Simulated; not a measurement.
# Tl3Y, r2SCAN with spin-orbit coupling: a self-consistent calculation at fixed positions

Program: an electronic-structure code (development build), plane waves with its own PAW datasets. The cell is strained, with displaced atoms. It was generated, and needn't be a real material.

## Input

Lengths are in Å, energies in eV and positions fractional. Keys for the starting density, mixing and convergence are left out.

```yaml
crystal:
  lattice:
    - [4.861259, 0.056861, -0.023398]
    - [0.056861, 4.721554, -0.053851]
    - [-0.023398, -0.053851, 4.835094]
  atoms:
    - { symbol: Tl, position: [0.980936, 0.485491, 0.507733] }
    - { symbol: Tl, position: [0.518184, 0.97668, 0.476709] }
    - { symbol: Tl, position: [0.500611, 0.487605, 0.018649] }
    - { symbol: "Y", position: [0.033275, 0.018391, 0.980256] }
kpoints:
  mp_grid: { grid: [4, 4, 4], shift: [0.5, 0.5, 0.0] }
magnetization:
  noncollinear: true
  spin_orbit: true
scf:
  occupations: { method: fermi_dirac, width: 0.1424 }
hamiltonian:
  pseudopotentials: { kind: paw_fr }
  xc: r2scan
basis:
  ecutwfc: 500
```

## Result

- Free energy: -38133.3946 eV per cell, -9533.3487 eV per atom (its zero depends on the PAW datasets)
- Energy extrapolated to zero smearing: -38133.3273 eV per cell
- Valence electrons: 50
- k-points at the start of the run: 32
- Spin: spinor wavefunctions, with every site's spin moment under 0.01 μB

Electrons near each atom are the smooth valence density's integral over a sphere (radii in Å: Tl 1.40, Y 1.40). The spheres may overlap, only waves up to 11 Å⁻¹ are summed, and the values aren't ionic charges.

| Atom | Electrons |
|---|---|
| Tl 1 | 11.35 |
| Tl 2 | 11.34 |
| Tl 3 | 11.35 |
| Y 4 | 8.73 |

Long-wave Fourier components of the smooth valence density, as the integral over the cell of the density times exp(-iG·r), in electrons:

| h k l | d, Å | Re | Im |
|---|---|---|---|
| 1 0 0 | 4.860 | -2.35 | 0.73 |
| 0 0 1 | 4.834 | -2.18 | -1.15 |
| 0 1 0 | 4.720 | -2.26 | -1.13 |
| 1 0 -1 | 3.443 | -2.46 | -6.21 |
| 1 1 0 | 3.426 | -2.18 | -3.23 |
| 0 1 -1 | 3.415 | -2.13 | -1.84 |
| 1 0 1 | 3.412 | -1.98 | 0.14 |
| 1 -1 0 | 3.347 | -1.80 | 0.62 |
| 0 1 1 | 3.340 | -1.70 | -1.57 |
| 1 1 -1 | 2.826 | 23.3 | 0.07 |
| 1 1 1 | 2.766 | 23.2 | 0.93 |
| 1 -1 1 | 2.764 | 23.3 | -1.94 |
| 1 -1 -1 | 2.739 | 22.6 | -2.76 |
| 2 0 0 | 2.430 | 19.1 | -1.55 |

This state isn't known to be the ground state.
